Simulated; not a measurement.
# Be2CaAl2, PBE: a self-consistent calculation at fixed positions

Program: an electronic-structure code (development build), plane waves with its own PAW datasets. The cell is a known structure type with other elements put in, at an estimated volume. It was generated, and needn't be a real material.

## Input

Lengths are in Å, energies in eV and positions fractional. Keys for the starting density, mixing and convergence are left out.

```yaml
crystal:
  lattice:
    - [0.0, 4.017511, 0.0]
    - [4.017511, 0.0, 0.0]
    - [2.008756, 2.008756, -5.172147]
  atoms:
    - { symbol: Be, position: [0.38767, 0.38767, 0.22466] }
    - { symbol: Be, position: [0.61233, 0.61233, 0.77534] }
    - { symbol: Ca, position: [0.0, 0.0, 0.0] }
    - { symbol: Al, position: [0.75, 0.25, 0.5] }
    - { symbol: Al, position: [0.25, 0.75, 0.5] }
kpoints:
  mp_grid: { grid: [5, 5, 4], shift: [0.5, 0.5, 0.5] }
magnetization:
  spin_polarized: false
scf:
  occupations: { method: fermi_dirac }
  lower_state_search: "off"
hamiltonian:
  pseudopotentials: { kind: paw }
  xc: pbe
basis:
  ecutwfc: 420
```

## Result

- Free energy: -3077.8452 eV per cell, -615.5690 eV per atom (its zero depends on the PAW datasets)
- Energy extrapolated to zero smearing: -3077.8145 eV per cell
- Valence electrons: 20
- k-points at the start of the run: 30
- Spin: not polarised

Electrons near each atom are the smooth valence density's integral over a sphere (radii in Å: Be 1.31, Ca 1.40, Al 1.40). The spheres may overlap, only waves up to 11 Å⁻¹ are summed, and the values aren't ionic charges.

| Atom | Electrons |
|---|---|
| Be 1 | 1.88 |
| Be 2 | 1.88 |
| Ca 3 | 8.49 |
| Al 4 | 2.18 |
| Al 5 | 2.18 |

Long-wave Fourier components of the smooth valence density, as its integral over the cell times exp(-iG·r), in electrons:

| h k l | d, Å | Re | Im |
|---|---|---|---|
| 0 0 1 | 5.172 | 4.82 | 0.00 |
| 0 1 1 | 3.745 | 5.15 | 0.00 |
| 1 0 1 | 3.745 | 5.15 | 0.00 |
| 0 1 0 | 3.745 | 5.16 | 0.00 |
| 1 0 0 | 3.745 | 5.16 | 0.00 |
| 1 -1 0 | 2.841 | 5.54 | 0.00 |
| 1 1 1 | 2.841 | 5.53 | 0.00 |
| 0 1 2 | 2.616 | 5.37 | 0.00 |
| 0 1 -1 | 2.616 | 5.37 | 0.00 |
| 1 0 2 | 2.616 | 5.37 | 0.00 |
| 1 0 -1 | 2.616 | 5.37 | 0.00 |
| 0 0 2 | 2.586 | 4.62 | 0.00 |
| 1 1 2 | 2.490 | 5.03 | 0.00 |
| 1 -1 1 | 2.490 | 5.02 | 0.00 |

This state isn't known to be the ground state.
